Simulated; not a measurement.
# O2SeEu2, PBE +U: a self-consistent calculation at fixed positions

Program: an electronic-structure code (development build), plane waves with its own PAW datasets. The cell is a known structure type with other elements put in, then strained and with its atoms displaced. It was generated, and needn't be a real material.

## Input

Lengths are in Å, energies in eV and positions fractional. Keys for the starting density, mixing and convergence are left out.

```yaml
crystal:
  lattice:
    - [4.157518, -0.094732, 0.045451]
    - [-2.160799, 3.565952, 0.094211]
    - [0.079712, 0.23681, 7.189323]
  atoms:
    - { symbol: O, position: [0.333585, 0.659214, 0.617052] }
    - { symbol: O, position: [0.679312, 0.344266, 0.381304] }
    - { symbol: Se, position: [3.8e-05, 0.004572, 0.997792] }
    - { symbol: Eu, position: [0.315718, 0.66224, 0.294135] }
    - { symbol: Eu, position: [0.674215, 0.324492, 0.71244] }
kpoints:
  mp_grid: { grid: [5, 5, 3], shift: [0.0, 0.5, 0.5] }
magnetization:
  spin_polarized: true
scf:
  occupations: { method: fermi_dirac }
hamiltonian:
  pseudopotentials: { kind: paw }
  xc: pbe
  hubbard:
    projectors: all-electron-ortho-atomic
    sites: [{ species: Eu, l: f, u_eff: 2.27 }]
basis:
  ecutwfc: 420
```

## Result

- Free energy: -24143.4430 eV per cell, -4828.6886 eV per atom (its zero depends on the PAW datasets)
- Energy extrapolated to zero smearing: -24143.3798 eV per cell
- Valence electrons: 62
- k-points at the start of the run: 38
- Spin: collinear
- Total spin moment of the cell: about 12.1 μB

Electrons near each atom are the smooth valence density's integral over a sphere (radii in Å: O 0.95, Se 1.40, Eu 1.40). The spheres may overlap, only waves up to 11 Å⁻¹ are summed, and the values aren't ionic charges. The spin moments are the program's own, from other spheres that don't overlap.

| Atom | Electrons | Spin moment, μB |
|---|---|---|
| O 1 | 5.61 | -0.16 |
| O 2 | 5.62 | -0.15 |
| Se 3 | 15.00 | -0.24 |
| Eu 4 | 14.68 | 6.08 |
| Eu 5 | 14.65 | 6.14 |

Long-wave Fourier components of the smooth valence density, as its integral over the cell times exp(-iG·r), in electrons:

| h k l | d, Å | Re | Im |
|---|---|---|---|
| 0 0 1 | 7.176 | -1.25 | 0.32 |
| 1 -1 0 | 3.651 | -5.67 | 0.63 |
| 0 0 2 | 3.588 | -6.18 | 1.14 |
| 0 1 0 | 3.510 | -4.17 | -0.73 |
| 1 0 0 | 3.503 | -2.07 | -0.10 |
| 1 -1 -1 | 3.272 | 7.43 | -0.29 |
| 0 1 1 | 3.240 | 29.8 | 0.26 |
| 1 -1 1 | 3.236 | 28.4 | -0.05 |
| 1 0 1 | 3.217 | 4.88 | -0.34 |
| 1 0 -1 | 3.083 | 28.0 | 0.95 |
| 0 1 -1 | 3.073 | 5.99 | -1.51 |
| 0 1 2 | 2.597 | 16.1 | -0.01 |
| 1 0 2 | 2.577 | 15.9 | 0.36 |
| 1 -1 -2 | 2.576 | 17.3 | 0.77 |

This state isn't known to be the ground state.
